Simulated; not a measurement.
# Cu2Si2Gd, PBE: a self-consistent calculation at fixed positions

Program: an electronic-structure code (development build), plane waves with its own PAW datasets. The cell is strained, with displaced atoms. It was generated, and needn't be a real material.

## Input

Lengths are in Å, energies in eV and positions fractional. Keys for the starting density, mixing and convergence are left out.

```yaml
crystal:
  lattice:
    - [-0.10441, 3.996441, -0.021746]
    - [3.975016, -0.10441, -0.036382]
    - [1.981652, 1.973719, -5.066183]
  atoms:
    - { symbol: Cu, position: [0.754002, 0.239104, 0.523295] }
    - { symbol: Cu, position: [0.254545, 0.75919, 0.504446] }
    - { symbol: Si, position: [0.38999, 0.398702, 0.248698] }
    - { symbol: Si, position: [0.628599, 0.652785, 0.721251] }
    - { symbol: Gd, position: [0.01465, 0.998196, 0.981365] }
kpoints:
  mp_grid: { grid: [5, 5, 4], shift: [0.0, 0.5, 0.5] }
magnetization:
  spin_polarized: false
scf:
  occupations: { method: fermi_dirac }
  lower_state_search: "off"
hamiltonian:
  pseudopotentials: { kind: paw }
  xc: pbe
basis:
  ecutwfc: 420
```

## Result

- Free energy: -23849.4798 eV per cell, -4769.8960 eV per atom (its zero depends on the PAW datasets)
- Energy extrapolated to zero smearing: -23849.0573 eV per cell
- Valence electrons: 64
- k-points at the start of the run: 50
- Spin: not polarised

Electrons near each atom are the smooth valence density's integral over a sphere (radii in Å: Cu 1.40, Si 1.40, Gd 1.40). The spheres may overlap, only waves up to 11 Å⁻¹ are summed, and the values aren't ionic charges.

| Atom | Electrons |
|---|---|
| Cu 1 | 19.00 |
| Cu 2 | 18.98 |
| Si 3 | 3.49 |
| Si 4 | 3.81 |
| Gd 5 | 15.88 |

Long-wave Fourier components of the smooth valence density, as its integral over the cell times exp(-iG·r), in electrons:

| h k l | d, Å | Re | Im |
|---|---|---|---|
| 0 0 1 | 5.036 | -20.1 | 4.64 |
| 1 0 1 | 3.726 | 8.37 | 0.43 |
| 0 1 1 | 3.718 | 9.81 | 1.77 |
| 1 0 0 | 3.696 | 9.63 | -0.97 |
| 0 1 0 | 3.670 | 11.9 | 0.57 |
| 1 -1 0 | 2.892 | -16.5 | 0.10 |
| 1 1 1 | 2.744 | -16.5 | 3.17 |
| 0 1 2 | 2.588 | 8.44 | 2.50 |
| 1 0 2 | 2.584 | 13.2 | 0.81 |
| 1 0 -1 | 2.555 | 11.3 | -1.90 |
| 0 1 -1 | 2.540 | 6.52 | -1.49 |
| 0 0 2 | 2.518 | 33.4 | -2.77 |
| 1 -1 -1 | 2.514 | 35.1 | -0.49 |
| 1 -1 1 | 2.502 | 34.7 | -3.05 |

This state isn't known to be the ground state.
